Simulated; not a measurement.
# Pb8Pt2, a composed functional: a self-consistent calculation at fixed positions

Program: an electronic-structure code (development build), plane waves with its own PAW datasets. The cell is strained, with displaced atoms. It was generated, and needn't be a real material.

## Input

Lengths are in Å, energies in eV and positions fractional. Keys for the starting density, mixing and convergence are left out.

```yaml
crystal:
  lattice:
    - [6.6422, -0.009467, -0.038401]
    - [-0.009467, 6.637085, 0.008437]
    - [-0.034448, 0.007568, 5.927417]
  atoms:
    - { symbol: Pb, position: [0.108216, 0.697725, 0.275676] }
    - { symbol: Pb, position: [0.306009, 0.181626, 0.252966] }
    - { symbol: Pb, position: [0.79592, 0.335002, 0.268818] }
    - { symbol: Pb, position: [0.654147, 0.821445, 0.26174] }
    - { symbol: Pb, position: [0.163515, 0.31253, 0.730439] }
    - { symbol: Pb, position: [0.325805, 0.799463, 0.718182] }
    - { symbol: Pb, position: [0.771684, 0.686281, 0.732712] }
    - { symbol: Pb, position: [0.692836, 0.148712, 0.740408] }
    - { symbol: Pt, position: [0.968418, 0.979044, 0.004467] }
    - { symbol: Pt, position: [0.503242, 0.527037, 0.951812] }
kpoints:
  mp_grid: { grid: [2, 2, 2], shift: [0, 0, 0] }
magnetization:
  spin_polarized: false
scf:
  occupations: { method: cold, width: 0.2821 }
hamiltonian:
  pseudopotentials: { kind: paw }
  xc:
    exchange: pbe
    correlation: pbe
    exx: [{ coeff: 0.386, omega: 0.811 }, { coeff: 0.106 }]
basis:
  ecutwfc: 420
```

## Result

The hybrid ran on the mesh above. Its free energy and density were then corrected to a 3×3×3 mesh, by adding the change that a PBE run showed between the two meshes.

- Free energy: -120332.9529 eV per cell, -12033.2953 eV per atom (its zero depends on the PAW datasets)
- Valence electrons: 148
- k-points at the start of the run: 8
- Spin: not polarised

Electrons near each atom are the smooth valence density's integral over a sphere (radii in Å: Pb 1.40, Pt 1.40). The spheres may overlap, only waves up to 11 Å⁻¹ are summed, and the values aren't ionic charges.

| Atom | Electrons |
|---|---|
| Pb 1 | 12.07 |
| Pb 2 | 11.97 |
| Pb 3 | 12.01 |
| Pb 4 | 12.09 |
| Pb 5 | 11.98 |
| Pb 6 | 12.11 |
| Pb 7 | 12.23 |
| Pb 8 | 12.07 |
| Pt 9 | 17.14 |
| Pt 10 | 17.20 |

Long-wave Fourier components of the smooth valence density, as its integral over the cell times exp(-iG·r), in electrons:

| h k l | d, Å | Re | Im |
|---|---|---|---|
| 1 0 0 | 6.642 | -0.39 | 8.30 |
| 0 1 0 | 6.637 | 1.86 | 7.53 |
| 0 0 1 | 5.927 | 20.8 | 4.11 |
| 1 -1 0 | 4.702 | 17.3 | 4.39 |
| 1 1 0 | 4.688 | 10.6 | -1.24 |
| 1 0 -1 | 4.448 | -0.57 | 11.3 |
| 0 1 1 | 4.426 | 0.07 | -1.68 |
| 0 1 -1 | 4.415 | 2.64 | 5.43 |
| 1 0 1 | 4.397 | -0.24 | -3.87 |
| 1 -1 -1 | 3.701 | 40.1 | -2.00 |
| 1 1 -1 | 3.688 | 21.4 | -3.19 |
| 1 -1 1 | 3.666 | 15.1 | 6.84 |
| 1 1 1 | 3.666 | 27.2 | 8.36 |
| 2 0 0 | 3.321 | -14.3 | -5.60 |

This state isn't known to be the ground state.
